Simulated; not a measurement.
# Fe4C4O12, PBE: a self-consistent calculation at fixed positions

Program: an electronic-structure code (development build), plane waves with its own PAW datasets. The cell matches entry 9015650 of the Crystallography Open Database, at 0.994 times its volume per atom.

## Input

Lengths are in Å, energies in eV and positions fractional. Keys for the starting density, mixing and convergence are left out.

```yaml
crystal:
  lattice:
    - [0.0, 2.61496054, 9.18020186]
    - [-2.2646161, -1.30747029, 9.18020186]
    - [2.2646161, -1.30747029, 9.18020186]
  atoms:
    - { symbol: Fe, position: [0.0, 0.0, 0.0], spin: 4.0 }
    - { symbol: Fe, position: [0.5, 0.5, 0.5], spin: 4.0 }
    - { symbol: Fe, position: [0.25, 0.25, 0.25], spin: -4.0 }
    - { symbol: Fe, position: [0.75, 0.75, 0.75], spin: -4.0 }
    - { symbol: C, position: [0.125, 0.125, 0.125] }
    - { symbol: C, position: [0.625, 0.625, 0.625] }
    - { symbol: C, position: [0.375, 0.375, 0.375] }
    - { symbol: C, position: [0.875, 0.875, 0.875] }
    - { symbol: O, position: [0.125, 0.8455, 0.4045] }
    - { symbol: O, position: [0.625, 0.3455, 0.9045] }
    - { symbol: O, position: [0.4045, 0.125, 0.8455] }
    - { symbol: O, position: [0.9045, 0.625, 0.3455] }
    - { symbol: O, position: [0.3455, 0.9045, 0.625] }
    - { symbol: O, position: [0.8455, 0.4045, 0.125] }
    - { symbol: O, position: [0.375, 0.6545, 0.0955] }
    - { symbol: O, position: [0.875, 0.1545, 0.5955] }
    - { symbol: O, position: [0.0955, 0.375, 0.6545] }
    - { symbol: O, position: [0.5955, 0.875, 0.1545] }
    - { symbol: O, position: [0.1545, 0.5955, 0.875] }
    - { symbol: O, position: [0.6545, 0.0955, 0.375] }
kpoints:
  mp_grid: { grid: [5, 5, 5], shift: [0.0, 0.0, 0.0] }
magnetization:
  spin_polarized: true
scf:
  occupations: { method: tetrahedron }
hamiltonian:
  pseudopotentials: { kind: paw }
  xc: pbe
basis:
  ecutwfc: 420
```

## Result

- Free energy: -25725.6974 eV per cell, -1286.2849 eV per atom (its zero depends on the PAW datasets)
- Valence electrons: 152
- k-points at the start of the run: 63 (the crystal's symmetry wasn't imposed)
- Spin: collinear
- Total spin moment of the cell: about 0.0 μB

Electrons near each atom are the smooth valence density's integral over a sphere (radii in Å: Fe 1.40, C 1.06, O 0.95). The spheres may overlap, only waves up to 11 Å⁻¹ are summed, and the values aren't ionic charges. The spin moments are the program's own, from other spheres that don't overlap.

| Atom | Electrons | Spin moment, μB |
|---|---|---|
| Fe 1 | 16.06 | 3.14 |
| Fe 2 | 16.06 | 3.14 |
| Fe 3 | 16.07 | -3.14 |
| Fe 4 | 16.07 | -3.14 |
| C 5 | 6.25 | 0.00 |
| C 6 | 6.25 | 0.00 |
| C 7 | 6.25 | 0.00 |
| C 8 | 6.25 | 0.00 |
| O 9 | 6.07 | -0.01 |
| O 10 | 6.07 | 0.00 |
| O 11 | 6.08 | 0.00 |
| O 12 | 6.08 | 0.00 |
| O 13 | 6.08 | 0.00 |
| O 14 | 6.07 | 0.01 |
| O 15 | 6.07 | -0.01 |
| O 16 | 6.07 | 0.00 |
| O 17 | 6.08 | 0.00 |
| O 18 | 6.08 | 0.00 |
| O 19 | 6.08 | 0.00 |
| O 20 | 6.07 | 0.01 |

Long-wave Fourier components of the smooth valence density, as its integral over the cell times exp(-iG·r), in electrons:

| h k l | d, Å | Re | Im |
|---|---|---|---|
| 1 1 0 | 3.772 | -0.03 | 0.00 |
| 1 0 1 | 3.772 | -0.04 | 0.00 |
| 0 1 1 | 3.772 | 0.06 | 0.00 |
| 2 1 1 | 3.408 | 27.2 | 0.00 |
| 1 2 1 | 3.408 | 27.3 | 0.00 |
| 1 1 2 | 3.408 | 27.1 | 0.00 |
| 2 2 1 | 3.195 | 0.00 | 0.06 |
| 2 1 2 | 3.195 | 0.00 | -0.08 |
| 1 2 2 | 3.195 | 0.00 | 0.02 |
| 3 2 2 | 2.778 | 0.00 | 0.08 |
| 2 3 2 | 2.778 | 0.00 | -0.10 |
| 2 2 3 | 2.778 | 0.00 | 0.02 |
| 3 3 2 | 2.587 | 58.6 | 0.00 |
| 3 2 3 | 2.587 | 58.4 | 0.00 |

This state isn't known to be the ground state.
